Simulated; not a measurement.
# Yb2S4Rb2, r2SCAN: a self-consistent calculation at fixed positions

Program: an electronic-structure code (development build), plane waves with its own PAW datasets. The cell is a known structure type with other elements put in, at an estimated volume. It was generated, and needn't be a real material.

## Input

Lengths are in Å, energies in eV and positions fractional. Keys for the starting density, mixing and convergence are left out.

```yaml
crystal:
  lattice:
    - [4.04343016, 0.0, 0.0]
    - [-2.02171508, 3.50171462, 0.0]
    - [0.0, -4.66894609, 15.26715024]
  atoms:
    - { symbol: Yb, position: [0.5, 0.0, 0.25], spin: 1.0 }
    - { symbol: Yb, position: [0.5, 0.0, 0.75], spin: -1.0 }
    - { symbol: S, position: [0.2311, 0.4622, 0.34665] }
    - { symbol: S, position: [0.2311, 0.4622, 0.84665] }
    - { symbol: S, position: [0.7689, 0.5378, 0.15335] }
    - { symbol: S, position: [0.7689, 0.5378, 0.65335] }
    - { symbol: Rb, position: [0.0, 0.0, 0.0] }
    - { symbol: Rb, position: [0.0, 0.0, 0.5] }
kpoints:
  mp_grid: { grid: [5, 5, 2], shift: [0.0, 0.5, 0.0] }
magnetization:
  spin_polarized: true
scf:
  occupations: { method: fermi_dirac }
hamiltonian:
  pseudopotentials: { kind: paw }
  xc: r2scan
basis:
  ecutwfc: 500
```

## Result

- Free energy: -37806.2139 eV per cell, -4725.7767 eV per atom (its zero depends on the PAW datasets)
- Energy extrapolated to zero smearing: -37806.1473 eV per cell
- Valence electrons: 90
- k-points at the start of the run: 18
- Spin: collinear
- Total spin moment of the cell: about 0.0 μB

Electrons near each atom are the smooth valence density's integral over a sphere (radii in Å: Yb 1.40, S 1.32, Rb 1.40). The spheres may overlap, only waves up to 11 Å⁻¹ are summed, and the values aren't ionic charges. The spin moments are the program's own, from other spheres that don't overlap.

| Atom | Electrons | Spin moment, μB |
|---|---|---|
| Yb 1 | 21.86 | 0.73 |
| Yb 2 | 21.86 | -0.73 |
| S 3 | 5.38 | 0.07 |
| S 4 | 5.38 | -0.07 |
| S 5 | 5.38 | 0.07 |
| S 6 | 5.38 | -0.07 |
| Rb 7 | 7.49 | 0.00 |
| Rb 8 | 7.49 | 0.00 |

Long-wave Fourier components of the smooth valence density, as the integral over the cell of the density times exp(-iG·r), in electrons:

| h k l | d, Å | Re | Im |
|---|---|---|---|
| 0 0 2 | 7.634 | -36.5 | 0.00 |
| 0 0 4 | 3.817 | 36.0 | 0.00 |
| 1 0 0 | 3.462 | -23.7 | 0.00 |
| 1 -1 0 | 3.462 | -23.7 | 0.00 |
| 0 1 -2 | 3.462 | -23.7 | 0.00 |
| 0 1 0 | 3.349 | 31.7 | 0.00 |
| 1 0 -2 | 3.349 | 31.7 | 0.00 |
| 1 -1 2 | 3.349 | 31.7 | 0.00 |
| 1 0 2 | 2.987 | 50.4 | 0.00 |
| 1 -1 -2 | 2.987 | 50.4 | 0.00 |
| 0 1 -4 | 2.987 | 50.4 | 0.00 |
| 0 1 2 | 2.782 | -18.4 | 0.00 |
| 1 0 -4 | 2.782 | -18.4 | 0.00 |
| 1 -1 4 | 2.782 | -18.4 | 0.00 |

This state isn't known to be the ground state.
